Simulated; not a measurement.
# HfRb2F6, PBE with spin-orbit coupling: a self-consistent calculation at fixed positions

Program: an electronic-structure code (development build), plane waves with its own PAW datasets. The cell is a known structure type with other elements put in, at an estimated volume. It was generated, and needn't be a real material.

## Input

Lengths are in Å, energies in eV and positions fractional. Keys for the starting density, mixing and convergence are left out.

```yaml
crystal:
  lattice:
    - [3.161369, 5.475649, 0.0]
    - [-3.161369, 5.475649, 0.0]
    - [0.0, 0.0, 4.947369]
  atoms:
    - { symbol: Hf, position: [0.0, 0.0, 0.0] }
    - { symbol: Rb, position: [0.3333, 0.3334, 0.692] }
    - { symbol: Rb, position: [0.6667, 0.6666, 0.308] }
    - { symbol: F, position: [0.16, 0.68, 0.198] }
    - { symbol: F, position: [0.16, 0.16, 0.198] }
    - { symbol: F, position: [0.68, 0.16, 0.198] }
    - { symbol: F, position: [0.84, 0.32, 0.802] }
    - { symbol: F, position: [0.32, 0.84, 0.802] }
    - { symbol: F, position: [0.84, 0.84, 0.802] }
kpoints:
  mp_grid: { grid: [4, 4, 4], shift: [0.0, 0.0, 0.0] }
magnetization:
  noncollinear: true
  spin_orbit: true
scf:
  occupations: { method: cold, width: 0.0204 }
hamiltonian:
  pseudopotentials: { kind: paw_fr }
  xc: pbe
basis:
  ecutwfc: 420
```

## Result

- Free energy: -27139.7842 eV per cell, -3015.5316 eV per atom (its zero depends on the PAW datasets)
- Energy extrapolated to zero smearing: -27139.7842 eV per cell
- Valence electrons: 86
- k-points at the start of the run: 24
- Spin: spinor wavefunctions, with every site's spin moment under 0.01 μB

Electrons near each atom are the smooth valence density's integral over a sphere (radii in Å: Hf 1.40, Rb 1.40, F 0.96). The spheres may overlap, only waves up to 11 Å⁻¹ are summed, and the values aren't ionic charges.

| Atom | Electrons |
|---|---|
| Hf 1 | 24.54 |
| Rb 2 | 7.44 |
| Rb 3 | 7.44 |
| F 4 | 6.73 |
| F 5 | 6.73 |
| F 6 | 6.73 |
| F 7 | 6.73 |
| F 8 | 6.73 |
| F 9 | 6.73 |

Long-wave Fourier components of the smooth valence density, as its integral over the cell times exp(-iG·r), in electrons:

| h k l | d, Å | Re | Im |
|---|---|---|---|
| 0 1 0 | 5.476 | 24.0 | 0.00 |
| 1 1 0 | 5.476 | 24.0 | 0.00 |
| 1 0 0 | 5.476 | 24.0 | 0.00 |
| 0 0 1 | 4.947 | 29.6 | 0.00 |
| 0 1 1 | 3.671 | 23.1 | 0.00 |
| 0 1 -1 | 3.671 | 24.2 | 0.00 |
| 1 1 1 | 3.671 | 24.2 | 0.00 |
| 1 1 -1 | 3.671 | 23.1 | 0.00 |
| 1 0 1 | 3.671 | 23.1 | 0.00 |
| 1 0 -1 | 3.671 | 24.2 | 0.00 |
| 1 2 0 | 3.161 | 15.5 | 0.00 |
| 1 -1 0 | 3.161 | 15.5 | 0.00 |
| 2 1 0 | 3.161 | 15.5 | 0.00 |
| 0 2 0 | 2.738 | -3.04 | 0.00 |

This state isn't known to be the ground state.
